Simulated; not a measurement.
# Rh3Sb3Er3, r2SCAN: a self-consistent calculation at fixed positions

Program: an electronic-structure code (development build), plane waves with its own PAW datasets. The cell is a known structure type with other elements put in, at an estimated volume. It was generated, and needn't be a real material.

## Input

Lengths are in Å, energies in eV and positions fractional. Keys for the starting density, mixing and convergence are left out.

```yaml
crystal:
  lattice:
    - [7.430718, 0.0, 0.0]
    - [-3.715359, 6.435192, 0.0]
    - [0.0, 0.0, 3.900681]
  atoms:
    - { symbol: Rh, position: [0.3333, 0.6667, 0.0] }
    - { symbol: Rh, position: [0.6667, 0.3333, 0.0] }
    - { symbol: Rh, position: [0.0, 0.0, 0.5] }
    - { symbol: Sb, position: [0.245, 0.0, 0.0] }
    - { symbol: Sb, position: [0.755, 0.755, 0.0] }
    - { symbol: Sb, position: [0.0, 0.245, 0.0] }
    - { symbol: Er, position: [0.585, 0.0, 0.5] }
    - { symbol: Er, position: [0.415, 0.415, 0.5] }
    - { symbol: Er, position: [0.0, 0.585, 0.5] }
kpoints:
  mp_grid: { grid: [3, 3, 5], shift: [0.0, 0.0, 0.5] }
magnetization:
  spin_polarized: false
scf:
  occupations: { method: fermi_dirac }
  lower_state_search: standard
hamiltonian:
  pseudopotentials: { kind: paw }
  xc: r2scan
basis:
  ecutwfc: 500
```

## Result

- Free energy: -75041.7486 eV per cell, -8337.9721 eV per atom (its zero depends on the PAW datasets)
- Energy extrapolated to zero smearing: -75041.1634 eV per cell
- Valence electrons: 162
- k-points at the start of the run: 23 (the crystal's symmetry wasn't imposed)
- Spin: not polarised

Electrons near each atom are the smooth valence density's integral over a sphere (radii in Å: Rh 1.40, Sb 1.40, Er 1.40). The spheres may overlap, only waves up to 11 Å⁻¹ are summed, and the values aren't ionic charges.

| Atom | Electrons |
|---|---|
| Rh 1 | 16.33 |
| Rh 2 | 16.33 |
| Rh 3 | 16.60 |
| Sb 4 | 13.30 |
| Sb 5 | 13.30 |
| Sb 6 | 13.30 |
| Er 7 | 20.03 |
| Er 8 | 20.03 |
| Er 9 | 20.03 |

Long-wave Fourier components of the smooth valence density, as the integral over the cell of the density times exp(-iG·r), in electrons:

| h k l | d, Å | Re | Im |
|---|---|---|---|
| 0 1 0 | 6.435 | -0.34 | 0.00 |
| 1 0 0 | 6.435 | -0.34 | 0.00 |
| 1 -1 0 | 6.435 | -0.36 | 0.00 |
| 0 0 1 | 3.901 | -5.26 | 0.00 |
| 1 1 0 | 3.715 | 7.60 | 11.0 |
| 1 -2 0 | 3.715 | 7.60 | 11.0 |
| 2 -1 0 | 3.715 | 7.60 | -11.0 |
| 0 1 1 | 3.336 | -2.04 | 0.00 |
| 0 1 -1 | 3.336 | -2.04 | 0.00 |
| 1 0 1 | 3.336 | -2.04 | 0.00 |
| 1 0 -1 | 3.336 | -2.04 | 0.00 |
| 1 -1 1 | 3.336 | -2.05 | 0.00 |
| 1 -1 -1 | 3.336 | -2.05 | 0.00 |
| 0 2 0 | 3.218 | 20.3 | 0.00 |

This state isn't known to be the ground state. Spin polarisation was switched off, and a magnetic state may lie much lower.
